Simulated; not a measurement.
# Sn10Mg4, PBE: a self-consistent calculation at fixed positions

Program: an electronic-structure code (development build), plane waves with its own PAW datasets. The cell is a known structure type with other elements put in, at an estimated volume. It was generated, and needn't be a real material.

## Input

Lengths are in Å, energies in eV and positions fractional. Keys for the starting density, mixing and convergence are left out.

```yaml
crystal:
  lattice:
    - [10.507843, 0.0, 0.0]
    - [0.0, 10.507843, 0.0]
    - [0.0, 0.0, 3.196127]
  atoms:
    - { symbol: Sn, position: [0.2954, 0.4324, 0.0] }
    - { symbol: Sn, position: [0.5676, 0.2954, 0.0] }
    - { symbol: Sn, position: [0.7046, 0.5676, 0.0] }
    - { symbol: Sn, position: [0.4324, 0.7046, 0.0] }
    - { symbol: Sn, position: [0.7954, 0.0676, 0.0] }
    - { symbol: Sn, position: [0.0676, 0.2046, 0.0] }
    - { symbol: Sn, position: [0.2046, 0.9324, 0.0] }
    - { symbol: Sn, position: [0.9324, 0.7954, 0.0] }
    - { symbol: Mg, position: [0.172, 0.672, 0.5] }
    - { symbol: Mg, position: [0.328, 0.172, 0.5] }
    - { symbol: Mg, position: [0.828, 0.328, 0.5] }
    - { symbol: Mg, position: [0.672, 0.828, 0.5] }
    - { symbol: Sn, position: [0.0, 0.5, 0.0] }
    - { symbol: Sn, position: [0.5, 0.0, 0.0] }
kpoints:
  mp_grid: { grid: [2, 2, 6], shift: [0.5, 0.5, 0.5] }
magnetization:
  spin_polarized: false
scf:
  occupations: { method: gaussian, width: 0.0241 }
  lower_state_search: "off"
hamiltonian:
  pseudopotentials: { kind: paw }
  xc: pbe
basis:
  ecutwfc: 420
```

## Result

- Free energy: -67938.0099 eV per cell, -4852.7150 eV per atom (its zero depends on the PAW datasets)
- Energy extrapolated to zero smearing: -67938.0076 eV per cell
- Valence electrons: 180
- k-points at the start of the run: 3
- Spin: not polarised

Electrons near each atom are the smooth valence density's integral over a sphere (radii in Å: Sn 1.40, Mg 1.40). The spheres may overlap, only waves up to 11 Å⁻¹ are summed, and the values aren't ionic charges.

| Atom | Electrons |
|---|---|
| Sn 1 | 12.19 |
| Sn 2 | 12.19 |
| Sn 3 | 12.19 |
| Sn 4 | 12.19 |
| Sn 5 | 12.19 |
| Sn 6 | 12.19 |
| Sn 7 | 12.19 |
| Sn 8 | 12.19 |
| Mg 9 | 8.88 |
| Mg 10 | 8.88 |
| Mg 11 | 8.88 |
| Mg 12 | 8.88 |
| Sn 13 | 12.26 |
| Sn 14 | 12.26 |

Long-wave Fourier components of the smooth valence density, as its integral over the cell times exp(-iG·r), in electrons:

| h k l | d, Å | Re | Im |
|---|---|---|---|
| 1 1 0 | 7.430 | -7.52 | 0.00 |
| 1 -1 0 | 7.430 | -7.52 | 0.00 |
| 0 2 0 | 5.254 | -4.56 | 0.00 |
| 2 0 0 | 5.254 | -4.56 | 0.00 |
| 1 2 0 | 4.699 | -2.71 | 0.00 |
| 1 -2 0 | 4.699 | 2.71 | 0.00 |
| 2 1 0 | 4.699 | 2.71 | 0.00 |
| 2 -1 0 | 4.699 | -2.71 | 0.00 |
| 2 2 0 | 3.715 | -13.8 | 0.00 |
| 2 -2 0 | 3.715 | -13.8 | 0.00 |
| 1 3 0 | 3.323 | -25.3 | 0.00 |
| 1 -3 0 | 3.323 | -25.3 | 0.00 |
| 3 1 0 | 3.323 | -25.3 | 0.00 |
| 3 -1 0 | 3.323 | -25.3 | 0.00 |

This state isn't known to be the ground state.
